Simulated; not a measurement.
# Te2Na, r2SCAN: a self-consistent calculation at fixed positions

Program: an electronic-structure code (development build), plane waves with its own PAW datasets. The cell is a known structure type with other elements put in, at an estimated volume. It was generated, and needn't be a real material.

## Input

Lengths are in Å, energies in eV and positions fractional. Keys for the starting density, mixing and convergence are left out.

```yaml
crystal:
  lattice:
    - [2.072801, 3.590195, 0.0]
    - [-2.072801, 3.590195, 0.0]
    - [0.0, 0.0, 5.376132]
  atoms:
    - { symbol: Te, position: [0.3333, 0.3334, 0.254] }
    - { symbol: Te, position: [0.6667, 0.6666, 0.746] }
    - { symbol: Na, position: [0.0, 0.0, 0.0] }
kpoints:
  mp_grid: { grid: [5, 5, 4], shift: [0.0, 0.0, 0.5] }
magnetization:
  spin_polarized: false
scf:
  occupations: { method: fermi_dirac }
  lower_state_search: "off"
hamiltonian:
  pseudopotentials: { kind: paw }
  xc: r2scan
basis:
  ecutwfc: 500
```

## Result

- Free energy: -15477.6393 eV per cell, -5159.2131 eV per atom (its zero depends on the PAW datasets)
- Energy extrapolated to zero smearing: -15477.5963 eV per cell
- Valence electrons: 41
- k-points at the start of the run: 30
- Spin: not polarised

Electrons near each atom are the smooth valence density's integral over a sphere (radii in Å: Te 1.40, Na 1.40). The spheres may overlap, only waves up to 11 Å⁻¹ are summed, and the values aren't ionic charges.

| Atom | Electrons |
|---|---|
| Te 1 | 14.01 |
| Te 2 | 14.01 |
| Na 3 | 8.70 |

Long-wave Fourier components of the smooth valence density, as its integral over the cell times exp(-iG·r), in electrons:

| h k l | d, Å | Re | Im |
|---|---|---|---|
| 0 0 1 | 5.376 | 7.28 | 0.00 |
| 0 1 0 | 3.590 | -3.65 | 0.00 |
| 1 1 0 | 3.590 | -3.64 | 0.00 |
| 1 0 0 | 3.590 | -3.64 | 0.00 |
| 0 1 1 | 2.986 | -9.26 | 0.00 |
| 0 1 -1 | 2.986 | 22.9 | 0.00 |
| 1 0 1 | 2.986 | -9.27 | 0.00 |
| 1 0 -1 | 2.986 | 22.9 | 0.00 |
| 1 1 1 | 2.986 | 22.9 | 0.00 |
| 1 1 -1 | 2.986 | -9.27 | 0.00 |
| 0 0 2 | 2.688 | -10.6 | 0.00 |
| 0 1 2 | 2.152 | 12.8 | 0.00 |
| 0 1 -2 | 2.152 | 11.7 | 0.00 |
| 1 0 2 | 2.152 | 12.8 | 0.00 |

This state isn't known to be the ground state.
